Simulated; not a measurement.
# YNaS2, PBE: a self-consistent calculation at fixed positions

Program: an electronic-structure code (development build), plane waves with its own PAW datasets. The cell matches entry 2019542 of the Crystallography Open Database, at 1.001 times its volume per atom.

## Input

Lengths are in Å, energies in eV and positions fractional. Keys for the starting density, mixing and convergence are left out.

```yaml
crystal:
  lattice:
    - [3.961983, 0.0, 0.0]
    - [-1.980992, 3.431181, 0.0]
    - [-1.980992, 1.143727, 6.624978]
  atoms:
    - { symbol: "Y", position: [0.5, 0.5, 0.5] }
    - { symbol: Na, position: [0.0, 0.0, 0.0] }
    - { symbol: S, position: [0.2426, 0.7574, 0.7278] }
    - { symbol: S, position: [0.7574, 0.2426, 0.2722] }
kpoints:
  mp_grid: { grid: [5, 5, 3], shift: [0.0, 0.0, 0.0] }
magnetization:
  spin_polarized: false
scf:
  occupations: { method: fermi_dirac, width: 0.0149 }
  lower_state_search: "off"
hamiltonian:
  pseudopotentials: { kind: paw }
  xc: pbe
basis:
  ecutwfc: 420
```

## Result

- Free energy: -7146.7106 eV per cell, -1786.6777 eV per atom (its zero depends on the PAW datasets)
- Energy extrapolated to zero smearing: -7146.7106 eV per cell
- Valence electrons: 32
- k-points at the start of the run: 24
- Spin: not polarised

Electrons near each atom are the smooth valence density's integral over a sphere (radii in Å: Y 1.40, Na 1.40, S 1.32). The spheres may overlap, only waves up to 11 Å⁻¹ are summed, and the values aren't ionic charges.

| Atom | Electrons |
|---|---|
| Y 1 | 8.85 |
| Na 2 | 8.26 |
| S 3 | 5.41 |
| S 4 | 5.41 |

Long-wave Fourier components of the smooth valence density, as its integral over the cell times exp(-iG·r), in electrons:

| h k l | d, Å | Re | Im |
|---|---|---|---|
| 0 0 1 | 6.625 | -2.26 | 0.00 |
| 0 1 0 | 3.381 | 1.37 | 0.00 |
| 1 0 0 | 3.381 | 1.37 | 0.00 |
| 1 -1 -1 | 3.381 | 1.37 | 0.00 |
| 0 0 2 | 3.312 | 6.68 | 0.00 |
| 0 1 1 | 3.243 | 6.43 | 0.00 |
| 1 0 -1 | 3.243 | 6.43 | 0.00 |
| 1 -1 0 | 3.243 | 6.43 | 0.00 |
| 0 1 -1 | 2.823 | 16.1 | 0.00 |
| 1 0 1 | 2.823 | 16.1 | 0.00 |
| 1 -1 -2 | 2.823 | 16.1 | 0.00 |
| 0 1 2 | 2.597 | 2.83 | 0.00 |
| 1 0 -2 | 2.597 | 2.83 | 0.00 |
| 1 -1 1 | 2.597 | 2.83 | 0.00 |

This state isn't known to be the ground state.
